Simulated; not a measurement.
# Pb2Ti2O6, PBE +U: a self-consistent calculation at fixed positions

Program: an electronic-structure code (development build), plane waves with its own PAW datasets. The cell matches entry 2107522 of the Crystallography Open Database, at 0.978 times its volume per atom.

## Input

Lengths are in Å, energies in eV and positions fractional. Keys for the starting density, mixing and convergence are left out.

```yaml
crystal:
  lattice:
    - [7.75094381, 0.0, 0.0]
    - [0.0, 3.8754719, 0.0]
    - [0.0, 0.0, 4.1101264]
  atoms:
    - { symbol: Pb, position: [0.0, 0.0, 0.0] }
    - { symbol: Pb, position: [0.5, 0.0, 0.0] }
    - { symbol: Ti, position: [0.25, 0.5, 0.5368] }
    - { symbol: Ti, position: [0.75, 0.5, 0.5368] }
    - { symbol: O, position: [0.25, 0.5, 0.11] }
    - { symbol: O, position: [0.75, 0.5, 0.11] }
    - { symbol: O, position: [0.25, 0.0, 0.609] }
    - { symbol: O, position: [0.75, 0.0, 0.609] }
    - { symbol: O, position: [0.0, 0.5, 0.609] }
    - { symbol: O, position: [0.5, 0.5, 0.609] }
kpoints:
  mp_grid: { grid: [3, 5, 5], shift: [0.0, 0.0, 0.0] }
magnetization:
  spin_polarized: true
scf:
  occupations: { method: fermi_dirac }
hamiltonian:
  pseudopotentials: { kind: paw }
  xc: pbe
  hubbard:
    projectors: all-electron-ortho-atomic
    sites: [{ species: Ti, l: d, u_eff: 3.41 }]
basis:
  ecutwfc: 420
```

## Result

- Free energy: -32218.8589 eV per cell, -3221.8859 eV per atom (its zero depends on the PAW datasets)
- Energy extrapolated to zero smearing: -32218.8589 eV per cell
- Valence electrons: 88
- k-points at the start of the run: 18
- Spin: collinear, with every site's spin moment under 0.01 μB

Electrons near each atom are the smooth valence density's integral over a sphere (radii in Å: Pb 1.40, Ti 1.40, O 0.95). The spheres may overlap, only waves up to 11 Å⁻¹ are summed, and the values aren't ionic charges.

| Atom | Electrons |
|---|---|
| Pb 1 | 11.85 |
| Pb 2 | 11.85 |
| Ti 3 | 12.11 |
| Ti 4 | 12.11 |
| O 5 | 5.73 |
| O 6 | 5.73 |
| O 7 | 5.74 |
| O 8 | 5.74 |
| O 9 | 5.74 |
| O 10 | 5.74 |

Long-wave Fourier components of the smooth valence density, as its integral over the cell times exp(-iG·r), in electrons:

| h k l | d, Å | Re | Im |
|---|---|---|---|
| 0 0 1 | 4.110 | -5.89 | 10.4 |
| 2 0 0 | 3.876 | -8.58 | 0.00 |
| 0 1 0 | 3.876 | -8.58 | 0.00 |
| 2 0 1 | 2.820 | 20.5 | 2.40 |
| 2 0 -1 | 2.820 | 20.5 | -2.40 |
| 0 1 1 | 2.820 | 20.5 | 2.40 |
| 0 1 -1 | 2.820 | 20.5 | -2.40 |
| 2 1 0 | 2.740 | 18.2 | 0.00 |
| 2 -1 0 | 2.740 | 18.2 | 0.00 |
| 2 1 1 | 2.280 | 16.4 | -11.2 |
| 2 1 -1 | 2.280 | 16.4 | 11.2 |
| 2 -1 1 | 2.280 | 16.4 | -11.2 |
| 2 -1 -1 | 2.280 | 16.4 | 11.2 |
| 0 0 2 | 2.055 | 21.4 | -23.1 |

This state isn't known to be the ground state.
